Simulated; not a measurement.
# Co2B6V2, PBE: a self-consistent calculation at fixed positions

Program: an electronic-structure code (development build), plane waves with its own PAW datasets. The cell is strained, with displaced atoms. It was generated, and needn't be a real material.

## Input

Lengths are in Å, energies in eV and positions fractional. Keys for the starting density, mixing and convergence are left out.

```yaml
crystal:
  lattice:
    - [3.113301, -0.088188, -0.027541]
    - [1.811206, -9.057615, -0.161572]
    - [0.026998, -0.050194, -2.971777]
  atoms:
    - { symbol: Co, position: [0.18556, 0.564093, 0.792992] }
    - { symbol: Co, position: [0.82525, 0.407213, 0.288687] }
    - { symbol: B, position: [0.610346, 0.69181, 0.716016] }
    - { symbol: B, position: [0.393035, 0.286307, 0.221702] }
    - { symbol: V, position: [0.91411, 0.139507, 0.739081] }
    - { symbol: V, position: [0.131145, 0.842183, 0.262439] }
    - { symbol: B, position: [0.245992, 0.331431, 0.761525] }
    - { symbol: B, position: [0.624528, 0.642433, 0.202258] }
    - { symbol: B, position: [0.566818, 0.949543, 0.716944] }
    - { symbol: B, position: [0.511171, 0.04996, 0.193815] }
kpoints:
  mp_grid: { grid: [6, 2, 6], shift: [0.5, 0.5, 0.0] }
magnetization:
  spin_polarized: false
scf:
  occupations: { method: fermi_dirac }
  lower_state_search: "off"
hamiltonian:
  pseudopotentials: { kind: paw }
  xc: pbe
basis:
  ecutwfc: 420
```

## Result

- Free energy: -17014.5819 eV per cell, -1701.4582 eV per atom (its zero depends on the PAW datasets)
- Energy extrapolated to zero smearing: -17014.5031 eV per cell
- Valence electrons: 78
- k-points at the start of the run: 36
- Spin: not polarised

Electrons near each atom are the smooth valence density's integral over a sphere (radii in Å: Co 1.39, B 1.15, V 1.40). The spheres may overlap, only waves up to 11 Å⁻¹ are summed, and the values aren't ionic charges.

| Atom | Electrons |
|---|---|
| Co 1 | 17.56 |
| Co 2 | 17.77 |
| B 3 | 3.77 |
| B 4 | 3.79 |
| V 5 | 12.68 |
| V 6 | 12.49 |
| B 7 | 3.75 |
| B 8 | 3.70 |
| B 9 | 3.23 |
| B 10 | 3.29 |

Long-wave Fourier components of the smooth valence density, as its integral over the cell times exp(-iG·r), in electrons:

| h k l | d, Å | Re | Im |
|---|---|---|---|
| 0 1 0 | 8.999 | -13.6 | -2.11 |
| 0 2 0 | 4.500 | 8.27 | 1.47 |
| 1 1 0 | 3.093 | 12.5 | -1.50 |
| 1 0 0 | 3.035 | 17.8 | -1.94 |
| 0 3 0 | 3.000 | -11.0 | -2.18 |
| 0 0 1 | 2.970 | -0.16 | 0.04 |
| 0 1 1 | 2.848 | -0.82 | 2.15 |
| 1 2 0 | 2.826 | -3.90 | 0.34 |
| 0 1 -1 | 2.794 | -1.77 | 2.45 |
| 1 -1 0 | 2.699 | -17.5 | 3.73 |
| 0 2 1 | 2.517 | 31.2 | -0.42 |
| 0 2 -1 | 2.443 | -28.0 | -9.61 |
| 1 3 0 | 2.421 | 8.73 | 3.89 |
| 1 -2 0 | 2.290 | 8.23 | -1.80 |

This state isn't known to be the ground state.
